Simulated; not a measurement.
# PtMg, PBE with spin-orbit coupling: a self-consistent calculation at fixed positions

Program: an electronic-structure code (development build), plane waves with its own PAW datasets. The cell is a known structure type with other elements put in, then strained and with its atoms displaced. It was generated, and needn't be a real material.

## Input

Lengths are in Å, energies in eV and positions fractional. Keys for the starting density, mixing and convergence are left out.

```yaml
crystal:
  lattice:
    - [3.171192, 0.0476, -0.019084]
    - [0.0476, 3.204476, -0.112564]
    - [-0.019084, -0.112564, 3.244641]
  atoms:
    - { symbol: Pt, position: [0.513581, 0.530649, 0.490948] }
    - { symbol: Mg, position: [0.997898, 0.998117, 0.010926] }
kpoints:
  mp_grid: { grid: [6, 6, 6], shift: [0.5, 0.5, 0.5] }
magnetization:
  noncollinear: true
  spin_orbit: true
scf:
  occupations: { method: fermi_dirac }
hamiltonian:
  pseudopotentials: { kind: paw_fr }
  xc: pbe
basis:
  ecutwfc: 420
```

## Result

- Free energy: -14483.0190 eV per cell, -7241.5095 eV per atom (its zero depends on the PAW datasets)
- Energy extrapolated to zero smearing: -14483.0109 eV per cell
- Valence electrons: 28
- k-points at the start of the run: 108
- Spin: spinor wavefunctions, with every site's spin moment under 0.01 μB

Electrons near each atom are the smooth valence density's integral over a sphere (radii in Å: Pt 1.40, Mg 1.40). The spheres may overlap, only waves up to 11 Å⁻¹ are summed, and the values aren't ionic charges.

| Atom | Electrons |
|---|---|
| Pt 1 | 16.93 |
| Mg 2 | 9.25 |

Long-wave Fourier components of the smooth valence density, as its integral over the cell times exp(-iG·r), in electrons:

| h k l | d, Å | Re | Im |
|---|---|---|---|
| 0 0 1 | 3.239 | -4.26 | -1.18 |
| 0 1 0 | 3.198 | -3.96 | 2.31 |
| 1 0 0 | 3.170 | -4.08 | 1.08 |
| 0 1 -1 | 2.359 | 14.2 | -1.52 |
| 1 1 0 | 2.285 | 13.7 | -2.00 |
| 1 0 -1 | 2.277 | 13.9 | -0.60 |
| 1 0 1 | 2.254 | 13.8 | -0.56 |
| 1 -1 0 | 2.219 | 13.6 | 0.81 |
| 0 1 1 | 2.200 | 13.4 | -1.35 |
| 1 1 -1 | 1.919 | 0.02 | 2.46 |
| 1 -1 1 | 1.867 | -0.02 | -1.28 |
| 1 1 1 | 1.819 | 0.23 | 0.92 |
| 1 -1 -1 | 1.796 | 0.19 | 0.11 |
| 0 0 2 | 1.619 | 8.92 | -0.21 |

This state isn't known to be the ground state.
